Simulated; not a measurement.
# Nb, r2SCAN: a self-consistent calculation at fixed positions

Program: an electronic-structure code (development build), plane waves with its own PAW datasets. The cell is a known structure type with other elements put in, at an estimated volume. It was generated, and needn't be a real material.

## Input

Lengths are in Å, energies in eV and positions fractional. Keys for the starting density, mixing and convergence are left out.

```yaml
crystal:
  lattice:
    - [0.0, 2.079272, 2.079272]
    - [2.079272, 0.0, 2.079272]
    - [2.079272, 2.079272, 0.0]
  atoms:
    - { symbol: Nb, position: [0.0, 0.0, 0.0] }
kpoints:
  mp_grid: { grid: [7, 7, 7], shift: [0.0, 0.0, 0.0] }
magnetization:
  spin_polarized: false
scf:
  occupations: { method: fermi_dirac }
  lower_state_search: "off"
hamiltonian:
  pseudopotentials: { kind: paw }
  xc: r2scan
basis:
  ecutwfc: 500
```

## Result

- Free energy: -4563.3295 eV per cell, -4563.3295 eV per atom (its zero depends on the PAW datasets)
- Energy extrapolated to zero smearing: -4563.3140 eV per cell
- Valence electrons: 13
- k-points at the start of the run: 20
- Spin: not polarised

Electrons near each atom are the smooth valence density's integral over a sphere (radii in Å: Nb 1.40). The spheres may overlap, only waves up to 11 Å⁻¹ are summed, and the values aren't ionic charges.

| Atom | Electrons |
|---|---|
| Nb 1 | 11.47 |

Long-wave Fourier components of the smooth valence density, as its integral over the cell times exp(-iG·r), in electrons:

| h k l | d, Å | Re | Im |
|---|---|---|---|
| 0 0 1 | 2.401 | 5.03 | 0.00 |
| 0 1 0 | 2.401 | 5.03 | 0.00 |
| 1 0 0 | 2.401 | 5.03 | 0.00 |
| 1 1 1 | 2.401 | 5.03 | 0.00 |
| 0 1 1 | 2.079 | 3.95 | 0.00 |
| 1 0 1 | 2.079 | 3.95 | 0.00 |
| 1 1 0 | 2.079 | 3.95 | 0.00 |
| 0 1 -1 | 1.470 | 1.74 | 0.00 |
| 1 0 -1 | 1.470 | 1.74 | 0.00 |
| 1 1 2 | 1.470 | 1.74 | 0.00 |
| 1 2 1 | 1.470 | 1.74 | 0.00 |
| 1 -1 0 | 1.470 | 1.74 | 0.00 |
| 2 1 1 | 1.470 | 1.74 | 0.00 |
| 0 1 2 | 1.254 | 0.79 | 0.00 |

This state isn't known to be the ground state.
